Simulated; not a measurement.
# Pt3SiLa, r2SCAN: a self-consistent calculation at fixed positions

Program: an electronic-structure code (development build), plane waves with its own PAW datasets. The cell is a known structure type with other elements put in, then strained and with its atoms displaced. It was generated, and needn't be a real material.

## Input

Lengths are in Å, energies in eV and positions fractional. Keys for the starting density, mixing and convergence are left out.

```yaml
crystal:
  lattice:
    - [4.340377, -2.1e-05, -0.010523]
    - [-2.1e-05, 4.240827, -0.025928]
    - [-0.013332, -0.032847, 5.456096]
  atoms:
    - { symbol: Pt, position: [0.006919, 0.493579, 0.500831] }
    - { symbol: Pt, position: [0.482298, 0.995649, 0.510216] }
    - { symbol: Si, position: [0.500354, 0.509951, 0.669857] }
    - { symbol: La, position: [0.98908, 0.993533, 0.990938] }
    - { symbol: Pt, position: [0.503436, 0.509235, 0.095896] }
kpoints:
  mp_grid: { grid: [4, 4, 4], shift: [0.5, 0.0, 0.0] }
magnetization:
  spin_polarized: false
scf:
  occupations: { method: gaussian, width: 0.063 }
  lower_state_search: "off"
hamiltonian:
  pseudopotentials: { kind: paw }
  xc: r2scan
basis:
  ecutwfc: 500
```

## Result

- Free energy: -44519.3934 eV per cell, -8903.8787 eV per atom (its zero depends on the PAW datasets)
- Energy extrapolated to zero smearing: -44519.3887 eV per cell
- Valence electrons: 69
- k-points at the start of the run: 32
- Spin: not polarised

Electrons near each atom are the smooth valence density's integral over a sphere (radii in Å: Pt 1.40, Si 1.40, La 1.40). The spheres may overlap, only waves up to 11 Å⁻¹ are summed, and the values aren't ionic charges.

| Atom | Electrons |
|---|---|
| Pt 1 | 17.07 |
| Pt 2 | 17.13 |
| Si 3 | 4.34 |
| La 4 | 8.12 |
| Pt 5 | 17.10 |

Long-wave Fourier components of the smooth valence density, as the integral over the cell of the density times exp(-iG·r), in electrons:

| h k l | d, Å | Re | Im |
|---|---|---|---|
| 0 0 1 | 5.456 | -11.6 | -4.73 |
| 1 0 0 | 4.340 | -9.71 | -1.41 |
| 0 1 0 | 4.241 | -9.70 | 1.03 |
| 1 0 -1 | 3.405 | -4.93 | -2.66 |
| 1 0 1 | 3.389 | -4.49 | 7.48 |
| 0 1 -1 | 3.368 | -4.88 | -5.60 |
| 0 1 1 | 3.329 | -4.31 | 7.32 |
| 1 -1 0 | 3.033 | -5.83 | 0.60 |
| 1 1 0 | 3.033 | -5.85 | -2.00 |
| 0 0 2 | 2.728 | 26.2 | -11.0 |
| 1 1 -1 | 2.665 | 30.2 | 6.34 |
| 1 -1 1 | 2.657 | 30.0 | -5.00 |
| 1 -1 -1 | 2.645 | 29.5 | 5.64 |
| 1 1 1 | 2.638 | 29.2 | -4.28 |

This state isn't known to be the ground state.
